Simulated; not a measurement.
# Gd4In2Ge3, PBE: a self-consistent calculation at fixed positions

Program: an electronic-structure code (development build), plane waves with its own PAW datasets. The cell is a crystal's, with a point defect. It was generated, and needn't be a real material.

## Input

Lengths are in Å, energies in eV and positions fractional. Keys for the starting density, mixing and convergence are left out.

```yaml
crystal:
  lattice:
    - [7.41571, -0.170063, -0.035881]
    - [-0.170063, 7.196341, 0.062286]
    - [-0.020678, 0.035895, 4.185565]
  atoms:
    - { symbol: Gd, position: [0.203896, 0.649118, 0.474631] }
    - { symbol: Gd, position: [0.299517, 0.201275, 0.501231] }
    - { symbol: Gd, position: [0.836825, 0.327056, 0.478243] }
    - { symbol: Gd, position: [0.68806, 0.831756, 0.477591] }
    - { symbol: In, position: [0.992168, 0.037596, 0.997941] }
    - { symbol: In, position: [0.485986, 0.511898, 0.960826] }
    - { symbol: Ge, position: [0.389482, 0.852206, 0.035855] }
    - { symbol: Ge, position: [0.103965, 0.395385, 0.032514] }
    - { symbol: Ge, position: [0.876472, 0.64869, 0.97019] }
kpoints:
  mp_grid: { grid: [3, 3, 4], shift: [0.0, 0.5, 0.5] }
magnetization:
  spin_polarized: false
scf:
  occupations: { method: fermi_dirac }
  lower_state_search: "off"
hamiltonian:
  pseudopotentials: { kind: paw }
  xc: pbe
basis:
  ecutwfc: 420
```

## Result

- Free energy: -61385.6719 eV per cell, -6820.6302 eV per atom (its zero depends on the PAW datasets)
- Energy extrapolated to zero smearing: -61384.0251 eV per cell
- Valence electrons: 140
- k-points at the start of the run: 18
- Spin: not polarised

Electrons near each atom are the smooth valence density's integral over a sphere (radii in Å: Gd 1.40, In 1.40, Ge 1.40). The spheres may overlap, only waves up to 11 Å⁻¹ are summed, and the values aren't ionic charges.

| Atom | Electrons |
|---|---|
| Gd 1 | 16.03 |
| Gd 2 | 15.87 |
| Gd 3 | 15.92 |
| Gd 4 | 15.88 |
| In 5 | 11.54 |
| In 6 | 11.58 |
| Ge 7 | 13.04 |
| Ge 8 | 13.31 |
| Ge 9 | 13.05 |

Long-wave Fourier components of the smooth valence density, as its integral over the cell times exp(-iG·r), in electrons:

| h k l | d, Å | Re | Im |
|---|---|---|---|
| 1 0 0 | 7.409 | 11.6 | -9.74 |
| 0 1 0 | 7.190 | -14.8 | 8.54 |
| 1 -1 0 | 5.284 | 0.00 | 16.3 |
| 1 1 0 | 5.044 | -15.3 | -11.1 |
| 0 0 1 | 4.185 | -0.24 | -5.98 |
| 2 0 0 | 3.705 | -12.0 | 16.3 |
| 1 0 -1 | 3.658 | 9.43 | -2.94 |
| 0 1 1 | 3.644 | -4.42 | 9.21 |
| 1 0 1 | 3.630 | 3.64 | -5.52 |
| 0 2 0 | 3.595 | -13.5 | 7.05 |
| 0 1 -1 | 3.591 | -5.46 | 12.7 |
| 2 -1 0 | 3.357 | -4.85 | 7.01 |
| 1 -1 -1 | 3.311 | 4.10 | -8.62 |
| 1 -2 0 | 3.295 | 16.4 | 8.19 |

This state isn't known to be the ground state.
